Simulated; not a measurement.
# MoLuO2, PBE: a self-consistent calculation at fixed positions

Program: an electronic-structure code (development build), plane waves with its own PAW datasets. The cell is a known structure type with other elements put in, at an estimated volume. It was generated, and needn't be a real material.

## Input

Lengths are in Å, energies in eV and positions fractional. Keys for the starting density, mixing and convergence are left out.

```yaml
crystal:
  lattice:
    - [2.929347, 0.0, 0.0]
    - [-1.464674, 2.536892, 0.0]
    - [0.0, -1.691258, 5.499703]
  atoms:
    - { symbol: Mo, position: [0.0, 0.0, 0.0] }
    - { symbol: Lu, position: [0.5, 0.0, 0.5] }
    - { symbol: O, position: [0.223, 0.446, 0.669] }
    - { symbol: O, position: [0.777, 0.554, 0.331] }
kpoints:
  mp_grid: { grid: [7, 7, 4], shift: [0.0, 0.0, 0.0] }
magnetization:
  spin_polarized: false
scf:
  occupations: { method: methfessel_paxton, width: 0.1217 }
  lower_state_search: "off"
hamiltonian:
  pseudopotentials: { kind: paw }
  xc: pbe
basis:
  ecutwfc: 420
```

## Result

- Free energy: -20819.7390 eV per cell, -5204.9348 eV per atom (its zero depends on the PAW datasets)
- Energy extrapolated to zero smearing: -20819.7396 eV per cell
- Valence electrons: 51
- k-points at the start of the run: 60
- Spin: not polarised

Electrons near each atom are the smooth valence density's integral over a sphere (radii in Å: Mo 1.40, Lu 1.40, O 0.95). The spheres may overlap, only waves up to 11 Å⁻¹ are summed, and the values aren't ionic charges.

| Atom | Electrons |
|---|---|
| Mo 1 | 12.59 |
| Lu 2 | 25.11 |
| O 3 | 6.02 |
| O 4 | 6.02 |

Long-wave Fourier components of the smooth valence density, as its integral over the cell times exp(-iG·r), in electrons:

| h k l | d, Å | Re | Im |
|---|---|---|---|
| 0 0 1 | 5.500 | -15.8 | 0.00 |
| 0 0 2 | 2.750 | 19.3 | 0.00 |
| 1 -1 0 | 2.507 | -7.91 | 0.00 |
| 0 1 -1 | 2.507 | -7.91 | 0.00 |
| 1 0 0 | 2.507 | -7.91 | 0.00 |
| 1 -1 1 | 2.425 | 13.7 | 0.00 |
| 0 1 0 | 2.425 | 13.7 | 0.00 |
| 1 0 -1 | 2.425 | 13.7 | 0.00 |
| 1 -1 -1 | 2.161 | 23.8 | 0.00 |
| 0 1 -2 | 2.161 | 23.8 | 0.00 |
| 1 0 1 | 2.161 | 23.8 | 0.00 |
| 1 0 -2 | 2.011 | -3.44 | 0.00 |
| 1 -1 2 | 2.011 | -3.44 | 0.00 |
| 0 1 1 | 2.011 | -3.44 | 0.00 |

This state isn't known to be the ground state.
